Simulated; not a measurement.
# As2I6, PBE: a self-consistent calculation at fixed positions

Program: an electronic-structure code (development build), plane waves with its own PAW datasets. The cell is a slab in vacuum. It was generated, and needn't be a real material.

## Input

Lengths are in Å, energies in eV and positions fractional. Keys for the starting density, mixing and convergence are left out.

```yaml
crystal:
  lattice:
    - [8.231522, 0.0, 0.0]
    - [-3.215654, -6.424137, 0.0]
    - [0.0, 0.0, 13.478899]
  atoms:
    - { symbol: As, position: [0.431306, 0.469349, 0.292586] }
    - { symbol: As, position: [0.327926, 0.931005, 0.122827] }
    - { symbol: I, position: [0.003262, 0.413389, 0.411385] }
    - { symbol: I, position: [0.167525, 0.511287, 0.099653] }
    - { symbol: I, position: [0.100317, 0.986061, 0.245968] }
    - { symbol: I, position: [0.722958, 0.961976, 0.036651] }
    - { symbol: I, position: [0.554769, 0.847036, 0.326902] }
    - { symbol: I, position: [0.672053, 0.442886, 0.181961] }
kpoints:
  mp_grid: { grid: [3, 3, 1], shift: [0.0, 0.0, 0.0] }
magnetization:
  spin_polarized: false
scf:
  occupations: { method: fermi_dirac }
  lower_state_search: "off"
hamiltonian:
  pseudopotentials: { kind: paw }
  xc: pbe
basis:
  ecutwfc: 420
```

## Result

- Free energy: -54788.2954 eV per cell, -6848.5369 eV per atom (its zero depends on the PAW datasets)
- Energy extrapolated to zero smearing: -54788.1569 eV per cell
- Valence electrons: 132
- k-points at the start of the run: 5
- Spin: not polarised

Electrons near each atom are the smooth valence density's integral over a sphere (radii in Å: As 1.40, I 1.40). The spheres may overlap, only waves up to 11 Å⁻¹ are summed, and the values aren't ionic charges.

| Atom | Electrons |
|---|---|
| As 1 | 13.76 |
| As 2 | 13.56 |
| I 3 | 14.97 |
| I 4 | 14.98 |
| I 5 | 15.00 |
| I 6 | 14.98 |
| I 7 | 15.05 |
| I 8 | 15.03 |

Long-wave Fourier components of the smooth valence density, as its integral over the cell times exp(-iG·r), in electrons:

| h k l | d, Å | Re | Im |
|---|---|---|---|
| 0 0 1 | 13.479 | 21.6 | -92.3 |
| 1 0 0 | 7.361 | -7.66 | -6.58 |
| 0 0 2 | 6.739 | -19.7 | -13.8 |
| 1 -1 0 | 6.488 | -8.37 | 20.4 |
| 1 0 1 | 6.460 | -17.2 | 11.3 |
| 1 0 -1 | 6.460 | 3.68 | -11.0 |
| 0 1 0 | 6.424 | -4.75 | 8.23 |
| 1 -1 1 | 5.846 | -1.24 | -5.03 |
| 1 -1 -1 | 5.846 | -4.83 | 1.42 |
| 0 1 1 | 5.799 | 21.5 | 14.2 |
| 0 1 -1 | 5.799 | 9.53 | 1.12 |
| 1 0 2 | 4.971 | 7.80 | 10.9 |
| 1 0 -2 | 4.971 | 24.6 | 9.26 |
| 1 -1 2 | 4.674 | -46.0 | 33.7 |

This state isn't known to be the ground state.
